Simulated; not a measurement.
# F2Hg2Cu2, PBE: a self-consistent calculation at fixed positions

Program: an electronic-structure code (development build), plane waves with its own PAW datasets. The cell is a known structure type with other elements put in, at an estimated volume. It was generated, and needn't be a real material.

## Input

Lengths are in Å, energies in eV and positions fractional. Keys for the starting density, mixing and convergence are left out.

```yaml
crystal:
  lattice:
    - [-4.59960223, 0.0, 0.0]
    - [0.0, 0.0, 5.33485152]
    - [0.0, 4.62944574, 2.66742526]
  atoms:
    - { symbol: F, position: [0.75, 0.1337, 0.7342] }
    - { symbol: F, position: [0.25, 0.8679, 0.2658] }
    - { symbol: Hg, position: [0.75, 0.6725, 0.655] }
    - { symbol: Hg, position: [0.25, 0.3275, 0.345] }
    - { symbol: Cu, position: [0.0, 0.0062, 0.0] }
    - { symbol: Cu, position: [0.5, 0.0062, 0.0] }
kpoints:
  mp_grid: { grid: [4, 4, 4], shift: [0.5, 0.0, 0.5] }
magnetization:
  spin_polarized: false
scf:
  occupations: { method: fermi_dirac }
  lower_state_search: "off"
hamiltonian:
  pseudopotentials: { kind: paw }
  xc: pbe
basis:
  ecutwfc: 420
```

## Result

- Free energy: -42489.5382 eV per cell, -7081.5897 eV per atom (its zero depends on the PAW datasets)
- Energy extrapolated to zero smearing: -42489.5381 eV per cell
- Valence electrons: 92
- k-points at the start of the run: 12
- Spin: not polarised

Electrons near each atom are the smooth valence density's integral over a sphere (radii in Å: F 0.96, Hg 1.40, Cu 1.40). The spheres may overlap, only waves up to 11 Å⁻¹ are summed, and the values aren't ionic charges.

| Atom | Electrons |
|---|---|
| F 1 | 6.91 |
| F 2 | 6.91 |
| Hg 3 | 18.53 |
| Hg 4 | 18.53 |
| Cu 5 | 20.10 |
| Cu 6 | 20.10 |

Long-wave Fourier components of the smooth valence density, as its integral over the cell times exp(-iG·r), in electrons:

| h k l | d, Å | Re | Im |
|---|---|---|---|
| 0 0 1 | 4.629 | 14.0 | 0.00 |
| 0 1 0 | 4.622 | 26.6 | -1.35 |
| 0 1 1 | 4.622 | 26.6 | -1.35 |
| 1 0 1 | 3.263 | -33.3 | 0.00 |
| 1 0 -1 | 3.263 | 33.3 | 0.00 |
| 1 1 0 | 3.260 | -15.4 | -0.04 |
| 1 1 1 | 3.260 | 15.4 | 0.04 |
| 1 -1 0 | 3.260 | 15.4 | -0.04 |
| 1 -1 -1 | 3.260 | -15.4 | 0.04 |
| 0 1 2 | 2.671 | 41.8 | -1.03 |
| 0 1 -1 | 2.671 | 41.8 | -1.03 |
| 0 2 1 | 2.667 | 60.0 | -2.24 |
| 0 0 2 | 2.315 | 9.35 | 0.00 |
| 0 2 0 | 2.311 | 13.6 | -1.96 |

This state isn't known to be the ground state.
